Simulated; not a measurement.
# Pd2ScGaMg2Pb2Li4, PBE: a self-consistent calculation at fixed positions

Program: an electronic-structure code (development build), plane waves with its own PAW datasets. The cell is a stack of two films. It was generated, and needn't be a real material.

## Input

Lengths are in Å, energies in eV and positions fractional. Keys for the starting density, mixing and convergence are left out.

```yaml
crystal:
  lattice:
    - [4.504195, -0.003735, 0.027081]
    - [2.248863, 4.050895, 0.077835]
    - [0.073025, 0.200191, 13.569932]
  atoms:
    - { symbol: Pd, position: [0.936736, 0.003775, 0.226907] }
    - { symbol: Pd, position: [0.268908, 0.37869, 0.104978] }
    - { symbol: Sc, position: [0.951037, 0.02418, 0.034902] }
    - { symbol: Ga, position: [0.667039, 0.637536, 0.171737] }
    - { symbol: Mg, position: [0.460799, 0.546919, 0.423487] }
    - { symbol: Mg, position: [0.774, 0.887515, 0.780902] }
    - { symbol: Pb, position: [0.069518, 0.235966, 0.602833] }
    - { symbol: Pb, position: [0.399863, 0.623038, 0.940498] }
    - { symbol: Li, position: [0.777913, 0.925214, 0.517763] }
    - { symbol: Li, position: [0.165516, 0.2163, 0.865628] }
    - { symbol: Li, position: [0.098961, 0.276209, 0.372811] }
    - { symbol: Li, position: [0.481856, 0.5615, 0.70692] }
kpoints:
  mp_grid: { grid: [5, 5, 2], shift: [0.5, 0.5, 0.5] }
magnetization:
  spin_polarized: false
scf:
  occupations: { method: gaussian, width: 0.1057 }
  lower_state_search: "off"
hamiltonian:
  pseudopotentials: { kind: paw }
  xc: pbe
basis:
  ecutwfc: 420
```

## Result

- Free energy: -48344.3137 eV per cell, -4028.6928 eV per atom (its zero depends on the PAW datasets)
- Energy extrapolated to zero smearing: -48344.3012 eV per cell
- Valence electrons: 120
- k-points at the start of the run: 25
- Spin: not polarised

Electrons near each atom are the smooth valence density's integral over a sphere (radii in Å: Pd 1.40, Sc 1.40, Ga 1.40, Mg 1.40, Pb 1.40, Li 1.40). The spheres may overlap, only waves up to 11 Å⁻¹ are summed, and the values aren't ionic charges.

| Atom | Electrons |
|---|---|
| Pd 1 | 17.18 |
| Pd 2 | 17.35 |
| Sc 3 | 9.87 |
| Ga 4 | 11.91 |
| Mg 5 | 8.80 |
| Mg 6 | 8.81 |
| Pb 7 | 12.07 |
| Pb 8 | 12.39 |
| Li 9 | 2.68 |
| Li 10 | 2.83 |
| Li 11 | 2.63 |
| Li 12 | 2.67 |

Long-wave Fourier components of the smooth valence density, as its integral over the cell times exp(-iG·r), in electrons:

| h k l | d, Å | Re | Im |
|---|---|---|---|
| 0 0 1 | 13.564 | 24.1 | -20.4 |
| 0 0 2 | 6.782 | -0.57 | -23.9 |
| 0 0 3 | 4.521 | -14.3 | -1.20 |
| 0 1 0 | 4.051 | -2.73 | -1.19 |
| 1 0 0 | 3.940 | 8.92 | -2.16 |
| 1 1 0 | 3.933 | 17.0 | 2.20 |
| 0 1 1 | 3.915 | -2.72 | 9.41 |
| 0 1 -1 | 3.850 | -0.55 | 3.50 |
| 1 1 1 | 3.803 | 7.40 | 0.94 |
| 1 0 -1 | 3.788 | -3.46 | -0.72 |
| 1 0 1 | 3.779 | -0.24 | -8.72 |
| 1 1 -1 | 3.753 | 1.59 | 21.9 |
| 0 1 2 | 3.526 | -30.1 | -8.05 |
| 1 1 2 | 3.440 | 4.13 | 10.7 |

This state isn't known to be the ground state.
